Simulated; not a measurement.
# F2, r2SCAN: a self-consistent calculation at fixed positions

Program: an electronic-structure code (development build), plane waves with its own PAW datasets. The system is an isolated atom, molecule or cluster in a periodic box.

## Input

Lengths are in Å, energies in eV and positions fractional. Keys for the starting density, mixing and convergence are left out.

```yaml
crystal:
  lattice:
    - [10.868364, 0.0, 0.0]
    - [0.0, 10.030842, 0.0]
    - [0.0, 0.0, 11.114892]
  atoms:
    - { symbol: F, position: [0.029115, 0.876613, 0.503065] }
    - { symbol: F, position: [0.076124, 0.992157, 0.527575] }
kpoints:
  mp_grid: { grid: [1, 1, 1], shift: [0.0, 0.0, 0.0] }
magnetization:
  spin_polarized: false
scf:
  occupations: { method: fermi_dirac }
  lower_state_search: "off"
hamiltonian:
  pseudopotentials: { kind: paw }
  xc: r2scan
basis:
  ecutwfc: 500
```

## Result

- Free energy: -1613.4703 eV per cell, -806.7352 eV per atom (its zero depends on the PAW datasets)
- Energy extrapolated to zero smearing: -1613.4703 eV per cell
- Valence electrons: 14
- k-points at the start of the run: 1
- Spin: not polarised

Electrons near each atom are the smooth valence density's integral over a sphere (radii in Å: F 0.96). The spheres may overlap, only waves up to 11 Å⁻¹ are summed, and the values aren't ionic charges.

| Atom | Electrons |
|---|---|
| F 1 | 6.86 |
| F 2 | 6.86 |

Long-wave Fourier components of the smooth valence density, as its integral over the cell times exp(-iG·r), in electrons:

| h k l | d, Å | Re | Im |
|---|---|---|---|
| 0 0 1 | 11.115 | -13.6 | 1.31 |
| 1 0 0 | 10.868 | 12.8 | -4.39 |
| 0 1 0 | 10.031 | 11.7 | 5.11 |
| 1 0 1 | 7.771 | -11.9 | 5.40 |
| 1 0 -1 | 7.771 | -13.0 | 3.10 |
| 0 1 1 | 7.447 | -11.5 | -3.75 |
| 0 1 -1 | 7.447 | -11.2 | -6.22 |
| 1 1 0 | 7.371 | 11.6 | 0.95 |
| 1 -1 0 | 7.371 | 9.58 | -8.80 |
| 1 1 1 | 6.143 | -10.9 | 0.16 |
| 1 1 -1 | 6.143 | -11.6 | -2.09 |
| 1 -1 1 | 6.143 | -8.61 | 9.60 |
| 1 -1 -1 | 6.143 | -9.96 | 7.51 |
| 0 0 2 | 5.557 | 12.4 | -2.42 |

This state isn't known to be the ground state.
